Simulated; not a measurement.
# Cs4P6, r2SCAN: a self-consistent calculation at fixed positions

Program: an electronic-structure code (development build), plane waves with its own PAW datasets. The cell is disordered. It was generated, and needn't be a real material.

## Input

Lengths are in Å, energies in eV and positions fractional. Keys for the starting density, mixing and convergence are left out.

```yaml
crystal:
  lattice:
    - [7.254914, 1.152695, -0.166561]
    - [-0.660793, 7.753614, 0.200668]
    - [-0.444077, 0.349398, 6.713966]
  atoms:
    - { symbol: Cs, position: [0.025945, 0.165092, 0.390637] }
    - { symbol: Cs, position: [0.250161, 0.904583, 0.937331] }
    - { symbol: P, position: [0.377706, 0.48092, 0.06266] }
    - { symbol: P, position: [0.186313, 0.339145, 0.804626] }
    - { symbol: P, position: [0.682396, 0.716298, 0.991977] }
    - { symbol: P, position: [0.457854, 0.666639, 0.341549] }
    - { symbol: P, position: [0.394247, 0.567597, 0.692882] }
    - { symbol: P, position: [0.540082, 0.099872, 0.383368] }
    - { symbol: Cs, position: [0.883807, 0.660943, 0.564423] }
    - { symbol: Cs, position: [0.683167, 0.220266, 0.855629] }
kpoints:
  mp_grid: { grid: [3, 3, 3], shift: [0.5, 0.0, 0.0] }
magnetization:
  spin_polarized: false
scf:
  occupations: { method: gaussian, width: 0.0313 }
  lower_state_search: "off"
hamiltonian:
  pseudopotentials: { kind: paw }
  xc: r2scan
basis:
  ecutwfc: 500
```

## Result

- Free energy: -27294.9200 eV per cell, -2729.4920 eV per atom (its zero depends on the PAW datasets)
- Energy extrapolated to zero smearing: -27294.9182 eV per cell
- Valence electrons: 66
- k-points at the start of the run: 14
- Spin: not polarised

Electrons near each atom are the smooth valence density's integral over a sphere (radii in Å: Cs 1.40, P 1.39). The spheres may overlap, only waves up to 11 Å⁻¹ are summed, and the values aren't ionic charges.

| Atom | Electrons |
|---|---|
| Cs 1 | 6.68 |
| Cs 2 | 6.71 |
| P 3 | 4.14 |
| P 4 | 4.24 |
| P 5 | 3.97 |
| P 6 | 4.06 |
| P 7 | 4.20 |
| P 8 | 3.94 |
| Cs 9 | 6.70 |
| Cs 10 | 6.70 |

Long-wave Fourier components of the smooth valence density, as its integral over the cell times exp(-iG·r), in electrons:

| h k l | d, Å | Re | Im |
|---|---|---|---|
| 0 1 0 | 7.733 | -2.72 | -0.21 |
| 1 0 0 | 7.302 | -5.50 | -2.58 |
| 0 0 1 | 6.690 | 1.58 | 6.63 |
| 1 1 0 | 5.532 | 3.92 | -3.18 |
| 0 1 1 | 5.298 | 1.42 | -4.19 |
| 1 0 -1 | 5.158 | -7.68 | -5.49 |
| 1 -1 0 | 5.111 | 2.94 | 3.38 |
| 0 1 -1 | 4.850 | 0.47 | 4.66 |
| 1 0 1 | 4.734 | -7.40 | -3.19 |
| 1 -1 -1 | 4.317 | -6.23 | 1.62 |
| 1 1 -1 | 4.266 | 10.0 | 0.00 |
| 1 1 1 | 4.260 | 1.24 | -0.38 |
| 0 2 0 | 3.867 | -6.51 | -10.5 |
| 1 -1 1 | 3.846 | 1.95 | -4.32 |

This state isn't known to be the ground state.
